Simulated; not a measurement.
# I2Ho2O2, r2SCAN +U: a self-consistent calculation at fixed positions

Program: an electronic-structure code (development build), plane waves with its own PAW datasets. The cell is a known structure type with other elements put in, at an estimated volume. It was generated, and needn't be a real material.

## Input

Lengths are in Å, energies in eV and positions fractional. Keys for the starting density, mixing and convergence are left out.

```yaml
crystal:
  lattice:
    - [3.952657, 0.0, 0.0]
    - [0.0, 3.952657, 0.0]
    - [0.0, 0.0, 9.070121]
  atoms:
    - { symbol: I, position: [0.25, 0.25, 0.649] }
    - { symbol: I, position: [0.75, 0.75, 0.351] }
    - { symbol: Ho, position: [0.25, 0.25, 0.206], spin: 4.0 }
    - { symbol: Ho, position: [0.75, 0.75, 0.794], spin: -4.0 }
    - { symbol: O, position: [0.75, 0.25, 0.0] }
    - { symbol: O, position: [0.25, 0.75, 0.0] }
kpoints:
  mp_grid: { grid: [5, 5, 2], shift: [0.0, 0.0, 0.5] }
magnetization:
  spin_polarized: true
scf:
  occupations: { method: fermi_dirac }
hamiltonian:
  pseudopotentials: { kind: paw }
  xc: r2scan
  hubbard:
    projectors: all-electron-ortho-atomic
    sites: [{ species: Ho, l: f, u_eff: 7.4 }]
    double_counting: amf
basis:
  ecutwfc: 500
```

## Result

- Free energy: -38876.8934 eV per cell, -6479.4822 eV per atom (its zero depends on the PAW datasets)
- Energy extrapolated to zero smearing: -38876.8609 eV per cell
- Valence electrons: 88
- k-points at the start of the run: 25 (the crystal's symmetry wasn't imposed)
- Spin: collinear
- Total spin moment of the cell: about -0.3 μB

Electrons near each atom are the smooth valence density's integral over a sphere (radii in Å: I 1.40, Ho 1.40, O 0.95). The spheres may overlap, only waves up to 11 Å⁻¹ are summed, and the values aren't ionic charges. The spin moments are the program's own, from other spheres that don't overlap.

| Atom | Electrons | Spin moment, μB |
|---|---|---|
| I 1 | 15.23 | 0.00 |
| I 2 | 15.23 | 0.00 |
| Ho 3 | 18.54 | 0.03 |
| Ho 4 | 18.54 | 0.02 |
| O 5 | 5.44 | -0.20 |
| O 6 | 5.44 | -0.21 |

Long-wave Fourier components of the smooth valence density, as its integral over the cell times exp(-iG·r), in electrons:

| h k l | d, Å | Re | Im |
|---|---|---|---|
| 0 0 1 | 9.070 | 3.89 | 0.00 |
| 0 0 2 | 4.535 | -24.9 | 0.00 |
| 0 1 1 | 3.623 | -9.86 | 0.00 |
| 0 1 -1 | 3.623 | 9.86 | 0.00 |
| 1 0 1 | 3.623 | -9.87 | 0.00 |
| 1 0 -1 | 3.623 | 9.86 | 0.00 |
| 0 0 3 | 3.023 | 8.73 | 0.00 |
| 0 1 2 | 2.980 | -33.1 | 0.00 |
| 0 1 -2 | 2.980 | 33.1 | 0.00 |
| 1 0 2 | 2.980 | -33.1 | 0.00 |
| 1 0 -2 | 2.980 | 33.1 | 0.00 |
| 1 1 0 | 2.795 | -35.8 | 0.00 |
| 1 -1 0 | 2.795 | 35.8 | 0.00 |
| 1 1 1 | 2.671 | 12.3 | 0.00 |

This state isn't known to be the ground state. An open f shell has many self-consistent states, and a run often ends in a higher one.
